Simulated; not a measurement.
# RbBH4, revPBE: a self-consistent calculation at fixed positions

Program: an electronic-structure code (development build), plane waves with its own PAW datasets. The cell matches entry 4315654 of the Crystallography Open Database, at 1.020 times its volume per atom.

## Input

Lengths are in Å, energies in eV and positions fractional. Keys for the starting density, mixing and convergence are left out.

```yaml
crystal:
  lattice:
    - [2.701774, 2.584199, 0.0]
    - [2.701774, -2.584199, 0.0]
    - [0.0, 0.0, -3.935765]
  atoms:
    - { symbol: Rb, position: [0.0, 0.0, 0.0] }
    - { symbol: B, position: [0.5, 0.5, 0.5] }
    - { symbol: H, position: [0.501, 0.259, 0.673] }
    - { symbol: H, position: [0.499, 0.741, 0.673] }
    - { symbol: H, position: [0.259, 0.501, 0.327] }
    - { symbol: H, position: [0.741, 0.499, 0.327] }
kpoints:
  mp_grid: { grid: [5, 5, 5], shift: [0.5, 0.5, 0.5] }
magnetization:
  spin_polarized: false
scf:
  occupations: { method: fermi_dirac, width: 0.0272 }
  lower_state_search: "off"
hamiltonian:
  pseudopotentials: { kind: paw }
  xc: revpbe
basis:
  ecutwfc: 420
```

## Result

- Free energy: -3493.3723 eV per cell, -582.2287 eV per atom (its zero depends on the PAW datasets)
- Energy extrapolated to zero smearing: -3493.3723 eV per cell
- Valence electrons: 16
- k-points at the start of the run: 27
- Spin: not polarised

Electrons near each atom are the smooth valence density's integral over a sphere (radii in Å: Rb 1.40, B 1.15, H 0.66). The spheres may overlap, only waves up to 11 Å⁻¹ are summed, and the values aren't ionic charges.

| Atom | Electrons |
|---|---|
| Rb 1 | 7.54 |
| B 2 | 4.07 |
| H 3 | 0.87 |
| H 4 | 0.87 |
| H 5 | 0.87 |
| H 6 | 0.87 |

Long-wave Fourier components of the smooth valence density, as its integral over the cell times exp(-iG·r), in electrons:

| h k l | d, Å | Re | Im |
|---|---|---|---|
| 0 0 1 | 3.936 | 1.88 | 0.00 |
| 0 1 0 | 3.735 | 1.57 | 0.00 |
| 1 0 0 | 3.735 | 1.57 | 0.00 |
| 0 1 1 | 2.709 | 5.56 | 1.15 |
| 0 1 -1 | 2.709 | 5.56 | -1.15 |
| 1 0 1 | 2.709 | 5.56 | -1.15 |
| 1 0 -1 | 2.709 | 5.56 | 1.15 |
| 1 1 0 | 2.702 | 5.11 | 0.00 |
| 1 -1 0 | 2.584 | 4.68 | 0.00 |
| 1 1 1 | 2.227 | 1.66 | 0.00 |
| 1 1 -1 | 2.227 | 1.66 | 0.00 |
| 1 -1 1 | 2.160 | 1.56 | 0.00 |
| 1 -1 -1 | 2.160 | 1.56 | 0.00 |
| 0 0 2 | 1.968 | 1.24 | 0.00 |

This state isn't known to be the ground state.
